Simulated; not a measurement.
# GeMn3, PBEsol +U: a self-consistent calculation at fixed positions

Program: an electronic-structure code (development build), plane waves with its own PAW datasets. The cell is strained, with displaced atoms. It was generated, and needn't be a real material.

## Input

Lengths are in Å, energies in eV and positions fractional. Keys for the starting density, mixing and convergence are left out.

```yaml
crystal:
  lattice:
    - [3.790999, -0.024942, -0.029829]
    - [-0.024942, 3.971262, 0.167227]
    - [-0.029829, 0.167227, 3.857806]
  atoms:
    - { symbol: Ge, position: [0.989647, 0.026846, 0.99915] }
    - { symbol: Mn, position: [0.974929, 0.536409, 0.516009] }
    - { symbol: Mn, position: [0.466466, 0.98322, 0.491177] }
    - { symbol: Mn, position: [0.479618, 0.479556, 0.971797] }
kpoints:
  mp_grid: { grid: [5, 5, 5], shift: [0.0, 0.0, 0.0] }
magnetization:
  spin_polarized: false
scf:
  occupations: { method: fermi_dirac, width: 0.0731 }
hamiltonian:
  pseudopotentials: { kind: paw }
  xc: pbesol
  hubbard:
    projectors: all-electron-ortho-atomic
    sites: [{ species: Mn, l: d, u_eff: 1.47 }]
basis:
  ecutwfc: 420
```

## Result

- Free energy: -15852.3380 eV per cell, -3963.0845 eV per atom (its zero depends on the PAW datasets)
- Energy extrapolated to zero smearing: -15852.2440 eV per cell
- Valence electrons: 59
- k-points at the start of the run: 63
- Spin: not polarised

Electrons near each atom are the smooth valence density's integral over a sphere (radii in Å: Ge 1.40, Mn 1.40). The spheres may overlap, only waves up to 11 Å⁻¹ are summed, and the values aren't ionic charges.

| Atom | Electrons |
|---|---|
| Ge 1 | 13.05 |
| Mn 2 | 14.47 |
| Mn 3 | 14.48 |
| Mn 4 | 14.47 |

Eigenvalues of the Hubbard occupation matrices (for one spin):

- Mn 2 3d: 0.45 0.51 0.64 0.67 0.69
- Mn 3 3d: 0.47 0.50 0.65 0.66 0.70
- Mn 4 3d: 0.47 0.50 0.65 0.67 0.69

Long-wave Fourier components of the smooth valence density, as the integral over the cell of the density times exp(-iG·r), in electrons:

| h k l | d, Å | Re | Im |
|---|---|---|---|
| 0 1 0 | 3.960 | -0.78 | 0.59 |
| 0 0 1 | 3.847 | -1.07 | 2.69 |
| 1 0 0 | 3.791 | -0.77 | -1.43 |
| 0 1 1 | 2.885 | -0.75 | -9.58 |
| 1 -1 0 | 2.755 | -0.09 | -2.64 |
| 1 1 0 | 2.722 | -0.48 | -0.80 |
| 1 0 -1 | 2.720 | -0.40 | 0.05 |
| 1 0 1 | 2.680 | -0.50 | -0.26 |
| 0 1 -1 | 2.649 | -0.77 | -2.80 |
| 1 -1 -1 | 2.318 | 32.5 | 4.78 |
| 1 1 1 | 2.274 | 31.7 | 4.35 |
| 1 1 -1 | 2.174 | 31.6 | 2.12 |
| 1 -1 1 | 2.169 | 31.1 | 6.79 |
| 0 2 0 | 1.980 | 27.7 | -2.22 |

This state isn't known to be the ground state. Spin polarisation was switched off, and a magnetic state may lie much lower.
